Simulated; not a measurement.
# Co3CuSc, PBE: a self-consistent calculation at fixed positions

Program: an electronic-structure code (development build), plane waves with its own PAW datasets. The cell is a crystal's, with a point defect. It was generated, and needn't be a real material.

## Input

Lengths are in Å, energies in eV and positions fractional. Keys for the starting density, mixing and convergence are left out.

```yaml
crystal:
  lattice:
    - [2.419086, 4.122092, 0.06785]
    - [-2.461237, 4.146428, 0.059762]
    - [0.006456, 0.058814, 3.80299]
  atoms:
    - { symbol: Co, position: [0.44904, 0.535613, 0.509475], spin: 3, spin_axis: [0.22531, 0.39503, 0.89061] }
    - { symbol: Co, position: [0.494008, 0.950577, 0.546291], spin: 3, spin_axis: [0.22741, 0.37613, -0.89823] }
    - { symbol: Co, position: [0.972334, 0.515947, 0.515039], spin: 3, spin_axis: [0.22531, 0.39503, 0.89061] }
    - { symbol: Cu, position: [0.336672, 0.320221, 0.995593], spin: 1, spin_axis: [0.22741, 0.37613, -0.89823] }
    - { symbol: Sc, position: [0.954265, 0.003731, 0.010749] }
kpoints:
  mp_grid: { grid: [4, 4, 5], shift: [0.0, 0.0, 0.0] }
magnetization:
  noncollinear: true
  spin_orbit: false
scf:
  occupations: { method: fermi_dirac }
hamiltonian:
  pseudopotentials: { kind: paw }
  xc: pbe
basis:
  ecutwfc: 420
```

## Result

- Free energy: -24138.3353 eV per cell, -4827.6671 eV per atom (its zero depends on the PAW datasets)
- Energy extrapolated to zero smearing: -24138.2477 eV per cell
- Valence electrons: 81
- k-points at the start of the run: 42
- Spin: spinor wavefunctions
- Total spin moment of the cell: about (1.8, 3.1, 1.5) μB

Electrons near each atom are the smooth valence density's integral over a sphere (radii in Å: Co 1.39, Cu 1.40, Sc 1.40). The spheres may overlap, only waves up to 11 Å⁻¹ are summed, and the values aren't ionic charges. The spin moments are the program's own, under a smooth weight round each atom that overlaps its neighbours', so an atom can show some of a neighbour's spin and they needn't add up to the total.

| Atom | Electrons | Spin moment (x, y, z), μB |
|---|---|---|
| Co 1 | 16.89 | 0.67, 1.14, 0.56 |
| Co 2 | 16.88 | 0.67, 1.15, 0.56 |
| Co 3 | 16.73 | 0.69, 1.17, 0.58 |
| Cu 4 | 18.97 | 0.05, 0.08, 0.04 |
| Sc 5 | 9.40 | -0.12, -0.20, -0.10 |

Long-wave Fourier components of the smooth valence density, as its integral over the cell times exp(-iG·r), in electrons:

| h k l | d, Å | Re | Im |
|---|---|---|---|
| 0 1 0 | 4.221 | -13.8 | -5.93 |
| 1 0 0 | 4.184 | -14.8 | -14.3 |
| 1 1 0 | 4.133 | -14.9 | 11.1 |
| 0 0 1 | 3.802 | -17.7 | 6.10 |
| 0 1 1 | 2.843 | 11.7 | -19.5 |
| 1 1 1 | 2.842 | 9.87 | 12.7 |
| 1 0 1 | 2.840 | 10.2 | -11.9 |
| 0 1 -1 | 2.807 | 13.6 | -21.2 |
| 1 0 -1 | 2.788 | 8.83 | -4.54 |
| 1 1 -1 | 2.756 | 7.70 | 21.0 |
| 1 -1 0 | 2.440 | 5.98 | 5.99 |
| 1 2 0 | 2.410 | 9.12 | -2.60 |
| 2 1 0 | 2.389 | 6.65 | 0.18 |
| 0 2 0 | 2.111 | 23.7 | 8.35 |

This state isn't known to be the ground state.
